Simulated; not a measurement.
# SiCaO4Li2, Hartree-Fock: a self-consistent calculation at fixed positions

Program: an electronic-structure code (development build), plane waves with its own PAW datasets. The cell is strained, with displaced atoms. It was generated, and needn't be a real material.

## Input

Lengths are in Å, energies in eV and positions fractional. Keys for the starting density, mixing and convergence are left out.

```yaml
crystal:
  lattice:
    - [-2.563822, 2.555717, 3.278532]
    - [2.518928, -2.591576, 3.271501]
    - [2.549121, 2.576876, -3.306435]
  atoms:
    - { symbol: Si, position: [0.056401, 0.038491, 0.027385] }
    - { symbol: Ca, position: [0.449375, 0.516092, 0.947521] }
    - { symbol: O, position: [0.357946, 0.375351, 0.405701] }
    - { symbol: O, position: [0.644757, 0.084864, 0.996117] }
    - { symbol: O, position: [0.938671, 0.936553, 0.668687] }
    - { symbol: O, position: [0.025758, 0.691888, 0.966117] }
    - { symbol: Li, position: [0.736151, 0.238422, 0.48887] }
    - { symbol: Li, position: [0.264892, 0.755418, 0.527981] }
kpoints:
  mp_grid: { grid: [3, 3, 3], shift: [0, 0, 0] }
magnetization:
  spin_polarized: false
scf:
  occupations: { method: fermi_dirac }
hamiltonian:
  pseudopotentials: { kind: paw }
  xc: hf
basis:
  ecutwfc: 420
```

## Result

The hybrid ran on the mesh above. Its free energy and density were then corrected to a 5×5×5 mesh, by adding the change that a PBE run showed between the two meshes.

- Free energy: -5076.1910 eV per cell, -634.5239 eV per atom (its zero depends on the PAW datasets)
- Valence electrons: 44
- k-points at the start of the run: 14
- Spin: not polarised

Electrons near each atom are the smooth valence density's integral over a sphere (radii in Å: Si 1.40, Ca 1.40, O 0.95, Li 1.40). The spheres may overlap, only waves up to 11 Å⁻¹ are summed, and the values aren't ionic charges.

| Atom | Electrons |
|---|---|
| Si 1 | 8.32 |
| Ca 2 | 8.40 |
| O 3 | 6.01 |
| O 4 | 5.81 |
| O 5 | 6.16 |
| O 6 | 6.02 |
| Li 7 | 3.49 |
| Li 8 | 3.74 |

Long-wave Fourier components of the smooth valence density, as the integral over the cell of the density times exp(-iG·r), in electrons:

| h k l | d, Å | Re | Im |
|---|---|---|---|
| 0 1 -1 | 4.061 | 4.24 | 0.81 |
| 1 0 -1 | 4.035 | 0.89 | -1.62 |
| 1 0 0 | 4.018 | -1.72 | -1.39 |
| 0 1 0 | 3.981 | -1.08 | 0.92 |
| 1 -1 0 | 3.617 | 5.95 | 0.43 |
| 0 0 1 | 3.595 | 6.77 | 4.96 |
| 1 1 -1 | 3.275 | 1.54 | -0.63 |
| 1 -1 1 | 2.566 | -2.94 | 1.43 |
| 1 -1 -1 | 2.534 | -3.56 | -2.64 |
| 1 1 -2 | 2.442 | 8.05 | 8.94 |
| 2 0 -1 | 2.430 | 10.1 | -12.2 |
| 0 2 -1 | 2.425 | 4.93 | -14.7 |
| 1 1 0 | 2.400 | 9.25 | 15.2 |
| 1 -2 1 | 2.168 | -5.74 | 1.79 |

This state isn't known to be the ground state.
